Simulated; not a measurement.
# Ag2As4, r2SCAN: a self-consistent calculation at fixed positions

Program: an electronic-structure code (development build), plane waves with its own PAW datasets. The cell is a known structure type with other elements put in, at an estimated volume, with no exact symmetry. It was generated, and needn't be a real material.

## Input

Lengths are in Å, energies in eV and positions fractional. Keys for the starting density, mixing and convergence are left out.

```yaml
crystal:
  lattice:
    - [-0.04004677, 4.02991971, -0.03944764]
    - [4.06516536, -0.04004677, 0.038017]
    - [1.94675091, 2.06322068, -6.97687207]
  atoms:
    - { symbol: Ag, position: [0.99705, 0.017194, 0.986389] }
    - { symbol: Ag, position: [0.787114, 0.242766, 0.448149] }
    - { symbol: As, position: [0.41686, 0.385709, 0.192992] }
    - { symbol: As, position: [0.209458, 0.591483, 0.652325] }
    - { symbol: As, position: [0.341006, 0.870895, 0.300288] }
    - { symbol: As, position: [0.520304, 0.614709, 0.858075] }
kpoints:
  mp_grid: { grid: [5, 5, 3], shift: [0.0, 0.0, 0.0] }
magnetization:
  spin_polarized: false
scf:
  occupations: { method: fermi_dirac }
  lower_state_search: "off"
hamiltonian:
  pseudopotentials: { kind: paw }
  xc: r2scan
basis:
  ecutwfc: 500
```

## Result

- Free energy: -34660.8553 eV per cell, -5776.8092 eV per atom (its zero depends on the PAW datasets)
- Energy extrapolated to zero smearing: -34660.8052 eV per cell
- Valence electrons: 98
- k-points at the start of the run: 38
- Spin: not polarised

Electrons near each atom are the smooth valence density's integral over a sphere (radii in Å: Ag 1.40, As 1.40). The spheres may overlap, only waves up to 11 Å⁻¹ are summed, and the values aren't ionic charges.

| Atom | Electrons |
|---|---|
| Ag 1 | 17.98 |
| Ag 2 | 18.02 |
| As 3 | 14.80 |
| As 4 | 14.13 |
| As 5 | 14.71 |
| As 6 | 14.23 |

Long-wave Fourier components of the smooth valence density, as its integral over the cell times exp(-iG·r), in electrons:

| h k l | d, Å | Re | Im |
|---|---|---|---|
| 0 0 1 | 6.974 | 2.11 | -8.06 |
| 0 1 0 | 3.921 | -3.82 | -1.61 |
| 1 0 1 | 3.891 | -1.12 | 4.07 |
| 0 1 1 | 3.883 | -6.20 | -4.78 |
| 1 0 0 | 3.851 | -6.74 | -10.6 |
| 0 0 2 | 3.487 | 1.57 | 10.5 |
| 0 1 -1 | 3.088 | 20.5 | 18.8 |
| 1 0 2 | 3.074 | 10.9 | 18.2 |
| 0 1 2 | 3.032 | 15.4 | -3.39 |
| 1 0 -1 | 3.016 | 2.58 | -12.0 |
| 1 -1 0 | 2.889 | 1.27 | 13.2 |
| 1 1 1 | 2.834 | 0.55 | -3.07 |
| 1 -1 1 | 2.695 | 25.3 | 3.11 |
| 1 -1 -1 | 2.644 | 47.8 | -7.01 |

This state isn't known to be the ground state.
